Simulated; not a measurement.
# Ni4Sn4F24, r2SCAN: a self-consistent calculation at fixed positions

Program: an electronic-structure code (development build), plane waves with its own PAW datasets. The cell is a slab in vacuum. It was generated, and needn't be a real material.

## Input

Lengths are in Å, energies in eV and positions fractional. Keys for the starting density, mixing and convergence are left out.

```yaml
crystal:
  lattice:
    - [5.100491, 0.0, 0.0]
    - [0.048437, -7.43328, 0.0]
    - [0.0, 0.0, 26.97106408]
  atoms:
    - { symbol: Ni, position: [0.233681, 0.730712, 0.35278976] }
    - { symbol: Ni, position: [0.728449, 0.207123, 0.44755406] }
    - { symbol: Ni, position: [0.289777, 0.682099, 0.55379972] }
    - { symbol: Ni, position: [0.739319, 0.123521, 0.64417503] }
    - { symbol: Sn, position: [0.244372, 0.222269, 0.34325072] }
    - { symbol: Sn, position: [0.741319, 0.704846, 0.44763267] }
    - { symbol: Sn, position: [0.237659, 0.172813, 0.54814878] }
    - { symbol: Sn, position: [0.751182, 0.636983, 0.64789618] }
    - { symbol: F, position: [0.656786, 0.828327, 0.31515256] }
    - { symbol: F, position: [0.131296, 0.279703, 0.411695] }
    - { symbol: F, position: [0.623048, 0.774022, 0.5121165] }
    - { symbol: F, position: [0.130037, 0.230668, 0.61714404] }
    - { symbol: F, position: [0.569743, 0.09799, 0.37751112] }
    - { symbol: F, position: [0.061009, 0.569925, 0.47554995] }
    - { symbol: F, position: [0.543068, 0.036995, 0.57415644] }
    - { symbol: F, position: [0.045122, 0.502361, 0.66989608] }
    - { symbol: F, position: [0.048827, 0.008315, 0.35556688] }
    - { symbol: F, position: [0.551004, 0.481965, 0.45413719] }
    - { symbol: F, position: [0.046702, 0.952573, 0.55750347] }
    - { symbol: F, position: [0.521053, 0.408298, 0.65062042] }
    - { symbol: F, position: [0.856939, 0.61806, 0.38577221] }
    - { symbol: F, position: [0.340763, 0.119249, 0.48398774] }
    - { symbol: F, position: [0.867292, 0.579239, 0.58248362] }
    - { symbol: F, position: [0.356613, 0.029196, 0.68484744] }
    - { symbol: F, position: [0.907037, 0.345687, 0.31719088] }
    - { symbol: F, position: [0.480441, 0.816873, 0.42241877] }
    - { symbol: F, position: [0.958869, 0.288511, 0.51800049] }
    - { symbol: F, position: [0.441635, 0.747432, 0.61973333] }
    - { symbol: F, position: [0.440328, 0.469301, 0.33718377] }
    - { symbol: F, position: [0.962878, 0.932782, 0.43816111] }
    - { symbol: F, position: [0.469528, 0.387467, 0.53844348] }
    - { symbol: F, position: [0.949179, 0.860505, 0.64381954] }
kpoints:
  mp_grid: { grid: [4, 3, 1], shift: [0.5, 0.0, 0.0] }
magnetization:
  spin_polarized: false
scf:
  occupations: { method: fermi_dirac }
  lower_state_search: "off"
hamiltonian:
  pseudopotentials: { kind: paw }
  xc: r2scan
efield:
  axis: 3
  dipole_correction: true
basis:
  ecutwfc: 500
```

## Result

- Free energy: -66955.7044 eV per cell, -2092.3658 eV per atom (its zero depends on the PAW datasets)
- Energy extrapolated to zero smearing: -66955.1584 eV per cell
- Valence electrons: 296
- k-points at the start of the run: 6
- Spin: not polarised

Electrons near each atom are the smooth valence density's integral over a sphere (radii in Å: Ni 1.38, Sn 1.40, F 0.96). The spheres may overlap, only waves up to 11 Å⁻¹ are summed, and the values aren't ionic charges.

| Atom | Electrons |
|---|---|
| Ni 1 | 16.56 |
| Ni 2 | 16.58 |
| Ni 3 | 16.72 |
| Ni 4 | 16.58 |
| Sn 5 | 12.38 |
| Sn 6 | 13.68 |
| Sn 7 | 13.33 |
| Sn 8 | 12.85 |
| F 9 | 6.53 |
| F 10 | 6.73 |
| F 11 | 6.77 |
| F 12 | 6.72 |
| F 13 | 6.66 |
| F 14 | 6.69 |
| F 15 | 6.74 |
| F 16 | 6.73 |
| F 17 | 6.72 |
| F 18 | 6.76 |
| F 19 | 6.76 |
| F 20 | 6.66 |
| F 21 | 6.77 |
| F 22 | 6.80 |
| F 23 | 6.76 |
| F 24 | 6.54 |
| F 25 | 6.65 |
| F 26 | 6.91 |
| F 27 | 6.80 |
| F 28 | 6.76 |
| F 29 | 6.65 |
| F 30 | 6.70 |
| F 31 | 6.71 |
| F 32 | 6.72 |

Long-wave Fourier components of the smooth valence density, as the integral over the cell of the density times exp(-iG·r), in electrons:

| h k l | d, Å | Re | Im |
|---|---|---|---|
| 0 0 1 | 26.971 | -225 | -2.71 |
| 0 0 2 | 13.486 | 70.9 | 0.69 |
| 0 0 3 | 8.990 | 48.9 | 3.64 |
| 0 1 0 | 7.433 | 4.32 | 1.15 |
| 0 1 1 | 7.166 | -1.78 | 1.33 |
| 0 1 -1 | 7.166 | -4.21 | -3.27 |
| 0 0 4 | 6.743 | -64.4 | -3.49 |
| 0 1 2 | 6.510 | -0.74 | -1.62 |
| 0 1 -2 | 6.510 | 0.12 | 0.88 |
| 0 1 3 | 5.729 | 1.58 | 2.23 |
| 0 1 -3 | 5.729 | 7.03 | 5.50 |
| 0 0 5 | 5.394 | 6.35 | -2.91 |
| 1 0 0 | 5.100 | -4.03 | 1.57 |
| 1 0 1 | 5.012 | -7.47 | -3.79 |

This state isn't known to be the ground state. Spin polarisation was switched off, and a magnetic state may lie much lower.
